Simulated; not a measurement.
# LaAl, r2SCAN: a self-consistent calculation at fixed positions

Program: an electronic-structure code (development build), plane waves with its own PAW datasets. The cell is a known structure type with other elements put in, at an estimated volume. It was generated, and needn't be a real material.

## Input

Lengths are in Å, energies in eV and positions fractional. Keys for the starting density, mixing and convergence are left out.

```yaml
crystal:
  lattice:
    - [3.872961, 0.0, 0.0]
    - [0.0, 3.872961, 0.0]
    - [0.0, 0.0, 3.872961]
  atoms:
    - { symbol: La, position: [0.0, 0.0, 0.0] }
    - { symbol: Al, position: [0.5, 0.5, 0.5] }
kpoints:
  mp_grid: { grid: [5, 5, 5], shift: [0.0, 0.0, 0.0] }
magnetization:
  spin_polarized: false
scf:
  occupations: { method: cold, width: 0.2343 }
  lower_state_search: "off"
hamiltonian:
  pseudopotentials: { kind: paw }
  xc: r2scan
basis:
  ecutwfc: 500
```

## Result

- Free energy: -6805.8273 eV per cell, -3402.9136 eV per atom (its zero depends on the PAW datasets)
- Energy extrapolated to zero smearing: -6805.8304 eV per cell
- Valence electrons: 14
- k-points at the start of the run: 10
- Spin: not polarised

Electrons near each atom are the smooth valence density's integral over a sphere (radii in Å: La 1.40, Al 1.40). The spheres may overlap, only waves up to 11 Å⁻¹ are summed, and the values aren't ionic charges.

| Atom | Electrons |
|---|---|
| La 1 | 8.18 |
| Al 2 | 1.87 |

Long-wave Fourier components of the smooth valence density, as the integral over the cell of the density times exp(-iG·r), in electrons:

| h k l | d, Å | Re | Im |
|---|---|---|---|
| 0 0 1 | 3.873 | 4.53 | 0.00 |
| 0 1 0 | 3.873 | 4.53 | 0.00 |
| 1 0 0 | 3.873 | 4.53 | 0.00 |
| 0 1 1 | 2.739 | 3.56 | 0.00 |
| 0 1 -1 | 2.739 | 3.56 | 0.00 |
| 1 0 1 | 2.739 | 3.56 | 0.00 |
| 1 0 -1 | 2.739 | 3.56 | 0.00 |
| 1 1 0 | 2.739 | 3.56 | 0.00 |
| 1 -1 0 | 2.739 | 3.56 | 0.00 |
| 1 1 1 | 2.236 | 2.27 | 0.00 |
| 1 1 -1 | 2.236 | 2.27 | 0.00 |
| 1 -1 1 | 2.236 | 2.27 | 0.00 |
| 1 -1 -1 | 2.236 | 2.27 | 0.00 |
| 0 0 2 | 1.937 | 1.16 | 0.00 |

This state isn't known to be the ground state.
